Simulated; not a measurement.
# Y3F9, a composed functional: a self-consistent calculation at fixed positions

Program: an electronic-structure code (development build), plane waves with its own PAW datasets. The cell is a slab in vacuum. It was generated, and needn't be a real material.

## Input

Lengths are in Å, energies in eV and positions fractional. Keys for the starting density, mixing and convergence are left out.

```yaml
crystal:
  lattice:
    - [5.62606, 0.0, 0.0]
    - [-0.015439, -5.625332, 0.0]
    - [0.0, 0.0, 21.48304352]
  atoms:
    - { symbol: "Y", position: [0.981299, 0.519283, 0.39566089] }
    - { symbol: "Y", position: [0.418712, 0.512474, 0.53153615] }
    - { symbol: "Y", position: [0.483857, 0.99491, 0.40235576] }
    - { symbol: F, position: [0.500657, 0.504349, 0.40044178] }
    - { symbol: F, position: [0.200412, 0.236101, 0.59127388] }
    - { symbol: F, position: [0.265412, 0.212461, 0.4604695] }
    - { symbol: F, position: [0.255887, 0.702016, 0.45122413] }
    - { symbol: F, position: [0.244166, 0.683117, 0.59962576] }
    - { symbol: F, position: [0.760006, 0.767154, 0.59520681] }
    - { symbol: F, position: [0.752868, 0.757499, 0.44511072] }
    - { symbol: F, position: [0.809713, 0.248987, 0.47227931] }
    - { symbol: F, position: [0.735299, 0.265951, 0.60433912] }
kpoints:
  mp_grid: { grid: [3, 3, 1], shift: [0.0, 0.0, 0.0] }
magnetization:
  spin_polarized: false
scf:
  occupations: { method: cold, width: 0.2318 }
  lower_state_search: "off"
hamiltonian:
  pseudopotentials: { kind: paw }
  xc: { exchange: slater, correlation: pbe }
efield:
  axis: 3
  dipole_correction: true
basis:
  ecutwfc: 420
```

## Result

- Free energy: -18165.3008 eV per cell, -1513.7751 eV per atom (its zero depends on the PAW datasets)
- Energy extrapolated to zero smearing: -18165.3350 eV per cell
- Valence electrons: 96
- k-points at the start of the run: 5
- Spin: not polarised

Electrons near each atom are the smooth valence density's integral over a sphere (radii in Å: Y 1.40, F 0.96). The spheres may overlap, only waves up to 11 Å⁻¹ are summed, and the values aren't ionic charges.

| Atom | Electrons |
|---|---|
| Y 1 | 8.69 |
| Y 2 | 8.86 |
| Y 3 | 8.70 |
| F 4 | 6.62 |
| F 5 | 6.44 |
| F 6 | 6.65 |
| F 7 | 6.72 |
| F 8 | 6.57 |
| F 9 | 6.37 |
| F 10 | 6.68 |
| F 11 | 6.56 |
| F 12 | 6.35 |

Long-wave Fourier components of the smooth valence density, as its integral over the cell times exp(-iG·r), in electrons:

| h k l | d, Å | Re | Im |
|---|---|---|---|
| 0 0 1 | 21.483 | -83.1 | -5.75 |
| 0 0 2 | 10.742 | 50.0 | 9.63 |
| 0 0 3 | 7.161 | -10.7 | -11.6 |
| 1 0 0 | 5.626 | -9.89 | -4.00 |
| 0 1 0 | 5.625 | -16.7 | 1.33 |
| 1 0 1 | 5.442 | 9.14 | 7.16 |
| 1 0 -1 | 5.442 | 8.76 | 1.07 |
| 0 1 1 | 5.442 | 17.0 | 0.53 |
| 0 1 -1 | 5.442 | 12.1 | -2.02 |
| 0 0 4 | 5.371 | -20.8 | 13.1 |
| 1 0 2 | 4.984 | -7.01 | -9.05 |
| 1 0 -2 | 4.984 | -5.76 | 0.46 |
| 0 1 2 | 4.983 | -13.0 | -2.34 |
| 0 1 -2 | 4.983 | -5.10 | 0.66 |

This state isn't known to be the ground state.
